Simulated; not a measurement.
# F2Ni3Se2, r2SCAN +U: a self-consistent calculation at fixed positions

Program: an electronic-structure code (development build), plane waves with its own PAW datasets. The cell is a known structure type with other elements put in, at an estimated volume. It was generated, and needn't be a real material.

## Input

Lengths are in Å, energies in eV and positions fractional. Keys for the starting density, mixing and convergence are left out.

```yaml
crystal:
  lattice:
    - [2.533586, -1.462764, -4.137325]
    - [0.0, 2.925538, -4.137325]
    - [2.533586, 1.462764, 4.137325]
  atoms:
    - { symbol: F, position: [0.0, 0.0, 0.0] }
    - { symbol: F, position: [0.5, 0.5, 0.5] }
    - { symbol: Ni, position: [0.5, 0.0, 0.5] }
    - { symbol: Ni, position: [0.0, 0.5, 0.5] }
    - { symbol: Ni, position: [0.0, 0.0, 0.5] }
    - { symbol: Se, position: [0.285, 0.285, 0.855] }
    - { symbol: Se, position: [0.715, 0.715, 0.145] }
kpoints:
  mp_grid: { grid: [4, 4, 4], shift: [0.0, 0.0, 0.0] }
magnetization:
  spin_polarized: false
scf:
  occupations: { method: fermi_dirac }
  lower_state_search: "off"
hamiltonian:
  pseudopotentials: { kind: paw }
  xc: r2scan
  hubbard: { projectors: atomic, sites: [{ species: Ni, l: d, u_eff: 1.87 }] }
basis:
  ecutwfc: 500
```

## Result

- Free energy: -30103.7697 eV per cell, -4300.5385 eV per atom (its zero depends on the PAW datasets)
- Energy extrapolated to zero smearing: -30103.6735 eV per cell
- Valence electrons: 100
- k-points at the start of the run: 13
- Spin: not polarised

Electrons near each atom are the smooth valence density's integral over a sphere (radii in Å: F 0.96, Ni 1.38, Se 1.40). The spheres may overlap, only waves up to 11 Å⁻¹ are summed, and the values aren't ionic charges.

| Atom | Electrons |
|---|---|
| F 1 | 6.61 |
| F 2 | 6.62 |
| Ni 3 | 18.21 |
| Ni 4 | 18.21 |
| Ni 5 | 18.21 |
| Se 6 | 15.80 |
| Se 7 | 15.80 |

Eigenvalues of the Hubbard occupation matrices (for one spin):

- Ni 3 3d: 0.80 0.88 0.90 0.98 0.98
- Ni 4 3d: 0.80 0.88 0.90 0.98 0.98
- Ni 5 3d: 0.80 0.88 0.90 0.98 0.98

Long-wave Fourier components of the smooth valence density, as its integral over the cell times exp(-iG·r), in electrons:

| h k l | d, Å | Re | Im |
|---|---|---|---|
| 0 0 1 | 4.137 | -30.4 | 0.00 |
| 1 1 -1 | 4.137 | 9.78 | 0.00 |
| 0 1 0 | 4.137 | 9.78 | 0.00 |
| 1 0 0 | 4.137 | 9.78 | 0.00 |
| 1 0 -1 | 3.583 | -24.5 | 0.00 |
| 1 1 0 | 3.583 | -24.5 | 0.00 |
| 0 1 -1 | 3.583 | -24.5 | 0.00 |
| 0 1 1 | 2.534 | 9.85 | 0.00 |
| 1 0 1 | 2.534 | 9.85 | 0.00 |
| 1 1 -2 | 2.534 | 9.85 | 0.00 |
| 2 1 -1 | 2.534 | 16.7 | 0.00 |
| 1 2 -1 | 2.534 | 16.7 | 0.00 |
| 1 -1 0 | 2.534 | 16.7 | 0.00 |
| 1 0 -2 | 2.161 | -3.53 | 0.00 |

This state isn't known to be the ground state.
